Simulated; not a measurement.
# P5In5, a composed functional: a self-consistent calculation at fixed positions

Program: an electronic-structure code (development build), plane waves with its own PAW datasets. The cell is a slab in vacuum. It was generated, and needn't be a real material.

## Input

Lengths are in Å, energies in eV and positions fractional. Keys for the starting density, mixing and convergence are left out.

```yaml
crystal:
  lattice:
    - [4.350494, 0.0, 0.0]
    - [-2.123854, -3.659679, 0.0]
    - [0.0, 0.0, 31.53169528]
  atoms:
    - { symbol: P, position: [0.552686, 0.493623, 0.2888507] }
    - { symbol: P, position: [0.249271, 0.743231, 0.39780809] }
    - { symbol: P, position: [0.940974, 0.221934, 0.51295746] }
    - { symbol: P, position: [0.521632, 0.514568, 0.62083426] }
    - { symbol: P, position: [0.251472, 0.910769, 0.73042997] }
    - { symbol: In, position: [0.839521, 0.083646, 0.26957003] }
    - { symbol: In, position: [0.546464, 0.489281, 0.3674039] }
    - { symbol: In, position: [0.197707, 0.883478, 0.48373594] }
    - { symbol: In, position: [0.917286, 0.183597, 0.58597726] }
    - { symbol: In, position: [0.589006, 0.511107, 0.6957447] }
kpoints:
  mp_grid: { grid: [5, 5, 1], shift: [0.5, 0.5, 0.0] }
magnetization:
  spin_polarized: false
scf:
  occupations: { method: fermi_dirac }
  lower_state_search: "off"
hamiltonian:
  pseudopotentials: { kind: paw }
  xc: { exchange: { b88: 0.41, pbe: 0.59 }, correlation: lda }
efield:
  axis: 3
  dipole_correction: true
  amplitude: 0.159
basis:
  ecutwfc: 420
```

## Result

- Free energy: -32168.5749 eV per cell, -3216.8575 eV per atom (its zero depends on the PAW datasets)
- Energy extrapolated to zero smearing: -32168.4658 eV per cell
- Valence electrons: 90
- k-points at the start of the run: 13
- Spin: not polarised

Electrons near each atom are the smooth valence density's integral over a sphere (radii in Å: P 1.39, In 1.40). The spheres may overlap, only waves up to 11 Å⁻¹ are summed, and the values aren't ionic charges.

| Atom | Electrons |
|---|---|
| P 1 | 4.71 |
| P 2 | 4.52 |
| P 3 | 4.70 |
| P 4 | 4.53 |
| P 5 | 4.22 |
| In 6 | 11.59 |
| In 7 | 11.61 |
| In 8 | 11.46 |
| In 9 | 11.59 |
| In 10 | 11.56 |

Long-wave Fourier components of the smooth valence density, as its integral over the cell times exp(-iG·r), in electrons:

| h k l | d, Å | Re | Im |
|---|---|---|---|
| 0 0 1 | 31.532 | -52.8 | -3.93 |
| 0 0 2 | 15.766 | -7.54 | -0.75 |
| 0 0 3 | 10.511 | 18.5 | 5.67 |
| 0 0 4 | 7.883 | 7.81 | -2.40 |
| 0 0 5 | 6.306 | -13.8 | -0.51 |
| 0 0 6 | 5.255 | -5.10 | -4.58 |
| 0 0 7 | 4.505 | 7.56 | 5.38 |
| 0 0 8 | 3.942 | 14.8 | 10.6 |
| 1 0 0 | 3.763 | -3.51 | 7.70 |
| 1 0 1 | 3.736 | 1.58 | 0.34 |
| 1 0 -1 | 3.736 | -5.00 | 2.42 |
| 1 -1 0 | 3.717 | 12.5 | 1.71 |
| 1 -1 1 | 3.691 | 2.54 | 1.21 |
| 1 -1 -1 | 3.691 | -9.75 | 0.41 |

This state isn't known to be the ground state.
